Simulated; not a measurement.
# Co4Sb4S4, r2SCAN: a self-consistent calculation at fixed positions

Program: an electronic-structure code (development build), plane waves with its own PAW datasets. The cell matches entry 9004093 of the Crystallography Open Database, at 1.016 times its volume per atom.

## Input

Lengths are in Å, energies in eV and positions fractional. Keys for the starting density, mixing and convergence are left out.

```yaml
crystal:
  lattice:
    - [4.89948523, 0.0, 3.62760983]
    - [0.0, 5.88380619, 0.0]
    - [4.89948523, 0.0, -3.62760983]
  atoms:
    - { symbol: Co, position: [0.1403, 0.0, 0.1403] }
    - { symbol: Co, position: [0.6403, 0.0, 0.6403] }
    - { symbol: Co, position: [0.1097, 0.5, 0.6097] }
    - { symbol: Co, position: [0.6097, 0.5, 0.1097] }
    - { symbol: Sb, position: [0.0206, 0.374, 0.0206] }
    - { symbol: Sb, position: [0.5206, 0.374, 0.5206] }
    - { symbol: Sb, position: [0.2294, 0.874, 0.7294] }
    - { symbol: Sb, position: [0.7294, 0.874, 0.2294] }
    - { symbol: S, position: [0.227, 0.6337, 0.227] }
    - { symbol: S, position: [0.727, 0.6337, 0.727] }
    - { symbol: S, position: [0.023, 0.1337, 0.523] }
    - { symbol: S, position: [0.523, 0.1337, 0.023] }
kpoints:
  mp_grid: { grid: [3, 3, 3], shift: [0.5, 0.5, 0.5] }
magnetization:
  spin_polarized: true
scf:
  occupations: { method: fermi_dirac }
hamiltonian:
  pseudopotentials: { kind: paw }
  xc: r2scan
basis:
  ecutwfc: 500
```

## Result

- Free energy: -50150.2527 eV per cell, -4179.1877 eV per atom (its zero depends on the PAW datasets)
- Energy extrapolated to zero smearing: -50150.2302 eV per cell
- Valence electrons: 152
- k-points at the start of the run: 8
- Spin: collinear, with every site's spin moment under 0.01 μB

Electrons near each atom are the smooth valence density's integral over a sphere (radii in Å: Co 1.39, Sb 1.40, S 1.32). The spheres may overlap, only waves up to 11 Å⁻¹ are summed, and the values aren't ionic charges.

| Atom | Electrons |
|---|---|
| Co 1 | 17.07 |
| Co 2 | 17.07 |
| Co 3 | 17.07 |
| Co 4 | 17.07 |
| Sb 5 | 13.22 |
| Sb 6 | 13.22 |
| Sb 7 | 13.22 |
| Sb 8 | 13.22 |
| S 9 | 5.45 |
| S 10 | 5.45 |
| S 11 | 5.45 |
| S 12 | 5.45 |

Long-wave Fourier components of the smooth valence density, as its integral over the cell times exp(-iG·r), in electrons:

| h k l | d, Å | Re | Im |
|---|---|---|---|
| 1 0 1 | 4.899 | 17.8 | 0.00 |
| 1 1 1 | 3.765 | -4.61 | -44.8 |
| 1 -1 1 | 3.765 | 4.61 | -44.8 |
| 1 1 -1 | 3.088 | 18.6 | -17.7 |
| 1 -1 -1 | 3.088 | 18.6 | 17.7 |
| 0 2 0 | 2.942 | 48.6 | 24.8 |
| 0 0 2 | 2.916 | 0.00 | -60.7 |
| 2 0 0 | 2.916 | 0.00 | -60.7 |
| 0 1 2 | 2.612 | -24.9 | -27.1 |
| 0 1 -2 | 2.612 | -24.9 | -27.1 |
| 2 1 0 | 2.612 | -24.9 | -27.1 |
| 2 -1 0 | 2.612 | -24.9 | 27.1 |
| 1 2 1 | 2.522 | -8.11 | 36.2 |
| 1 -2 1 | 2.522 | -8.11 | -36.2 |

This state isn't known to be the ground state.
